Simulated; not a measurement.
# S2NdRb, PBE: a self-consistent calculation at fixed positions

Program: an electronic-structure code (development build), plane waves with its own PAW datasets. The cell is a known structure type with other elements put in, at an estimated volume. It was generated, and needn't be a real material.

## Input

Lengths are in Å, energies in eV and positions fractional. Keys for the starting density, mixing and convergence are left out.

```yaml
crystal:
  lattice:
    - [2.12318, 3.677451, 0.0]
    - [-2.12318, 3.677451, 0.0]
    - [0.0, -2.451634, 7.749943]
  atoms:
    - { symbol: S, position: [0.23382, 0.23382, 0.70146] }
    - { symbol: S, position: [0.76618, 0.76618, 0.29854] }
    - { symbol: Nd, position: [0.5, 0.5, 0.5] }
    - { symbol: Rb, position: [0.0, 0.0, 0.0] }
kpoints:
  mp_grid: { grid: [5, 5, 3], shift: [0.5, 0.5, 0.0] }
magnetization:
  spin_polarized: false
scf:
  occupations: { method: fermi_dirac }
  lower_state_search: "off"
hamiltonian:
  pseudopotentials: { kind: paw }
  xc: pbe
basis:
  ecutwfc: 420
```

## Result

- Free energy: -12408.0344 eV per cell, -3102.0086 eV per atom (its zero depends on the PAW datasets)
- Energy extrapolated to zero smearing: -12407.7074 eV per cell
- Valence electrons: 35
- k-points at the start of the run: 24
- Spin: not polarised

Electrons near each atom are the smooth valence density's integral over a sphere (radii in Å: S 1.32, Nd 1.40, Rb 1.40). The spheres may overlap, only waves up to 11 Å⁻¹ are summed, and the values aren't ionic charges.

| Atom | Electrons |
|---|---|
| S 1 | 5.31 |
| S 2 | 5.31 |
| Nd 3 | 11.42 |
| Rb 4 | 7.47 |

Long-wave Fourier components of the smooth valence density, as its integral over the cell times exp(-iG·r), in electrons:

| h k l | d, Å | Re | Im |
|---|---|---|---|
| 0 0 1 | 7.750 | -7.66 | 0.00 |
| 0 0 2 | 3.875 | 7.65 | 0.00 |
| 0 1 0 | 3.632 | -2.08 | 0.00 |
| 1 0 0 | 3.632 | -2.08 | 0.00 |
| 1 1 -1 | 3.632 | -2.08 | 0.00 |
| 0 1 -1 | 3.506 | 6.07 | 0.00 |
| 1 0 -1 | 3.506 | 6.07 | 0.00 |
| 1 1 0 | 3.506 | 6.07 | 0.00 |
| 0 1 1 | 3.108 | 16.5 | 0.00 |
| 1 0 1 | 3.108 | 16.5 | 0.00 |
| 1 1 -2 | 3.108 | 16.5 | 0.00 |
| 0 1 -2 | 2.884 | 0.15 | 0.00 |
| 1 0 -2 | 2.884 | 0.15 | 0.00 |
| 1 1 1 | 2.884 | 0.15 | 0.00 |

This state isn't known to be the ground state.
